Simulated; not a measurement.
# Ga2SiMn3Dy3, PBE: a self-consistent calculation at fixed positions

Program: an electronic-structure code (development build), plane waves with its own PAW datasets. The cell is strained, with displaced atoms. It was generated, and needn't be a real material.

## Input

Lengths are in Å, energies in eV and positions fractional. Keys for the starting density, mixing and convergence are left out.

```yaml
crystal:
  lattice:
    - [6.944295, 0.104458, -0.178187]
    - [-3.381684, 5.799959, 0.075395]
    - [-0.108784, -0.009657, 4.105931]
  atoms:
    - { symbol: Ga, position: [0.347876, 0.701073, 0.992038] }
    - { symbol: Ga, position: [0.643496, 0.318607, 0.006706] }
    - { symbol: Si, position: [0.005159, 0.011286, 0.496086] }
    - { symbol: Mn, position: [0.249186, 0.983999, 0.998291] }
    - { symbol: Mn, position: [0.746778, 0.746643, 0.023063] }
    - { symbol: Mn, position: [0.002156, 0.247357, 0.989265] }
    - { symbol: Dy, position: [0.580865, 0.01794, 0.509319] }
    - { symbol: Dy, position: [0.456155, 0.463811, 0.514763] }
    - { symbol: Dy, position: [0.99721, 0.545334, 0.469469] }
kpoints:
  mp_grid: { grid: [3, 3, 5], shift: [0.0, 0.5, 0.5] }
magnetization:
  spin_polarized: false
scf:
  occupations: { method: fermi_dirac }
  lower_state_search: "off"
hamiltonian:
  pseudopotentials: { kind: paw }
  xc: pbe
basis:
  ecutwfc: 420
```

## Result

- Free energy: -51703.1572 eV per cell, -5744.7952 eV per atom (its zero depends on the PAW datasets)
- Energy extrapolated to zero smearing: -51702.0226 eV per cell
- Valence electrons: 135
- k-points at the start of the run: 23
- Spin: not polarised

Electrons near each atom are the smooth valence density's integral over a sphere (radii in Å: Ga 1.40, Si 1.40, Mn 1.40, Dy 1.40). The spheres may overlap, only waves up to 11 Å⁻¹ are summed, and the values aren't ionic charges.

| Atom | Electrons |
|---|---|
| Ga 1 | 12.42 |
| Ga 2 | 12.39 |
| Si 3 | 3.26 |
| Mn 4 | 14.43 |
| Mn 5 | 14.39 |
| Mn 6 | 14.34 |
| Dy 7 | 18.06 |
| Dy 8 | 18.01 |
| Dy 9 | 18.00 |

Long-wave Fourier components of the smooth valence density, as its integral over the cell times exp(-iG·r), in electrons:

| h k l | d, Å | Re | Im |
|---|---|---|---|
| 1 0 0 | 6.047 | -12.4 | 3.41 |
| 1 -1 0 | 5.888 | -12.1 | 1.41 |
| 0 1 0 | 5.850 | -8.41 | 0.68 |
| 0 0 1 | 4.102 | 10.2 | -1.39 |
| 1 0 -1 | 3.471 | 7.05 | 0.11 |
| 2 -1 0 | 3.467 | -7.87 | 6.22 |
| 1 1 0 | 3.444 | -2.21 | -5.39 |
| 1 -1 -1 | 3.435 | 13.0 | -4.19 |
| 0 1 -1 | 3.364 | 12.5 | 0.17 |
| 1 -2 0 | 3.356 | -8.60 | -4.65 |
| 0 1 1 | 3.353 | 17.8 | 4.62 |
| 1 0 1 | 3.322 | 11.9 | -7.48 |
| 1 -1 1 | 3.301 | 7.81 | -1.58 |
| 2 0 0 | 3.023 | 15.8 | -4.86 |

This state isn't known to be the ground state.
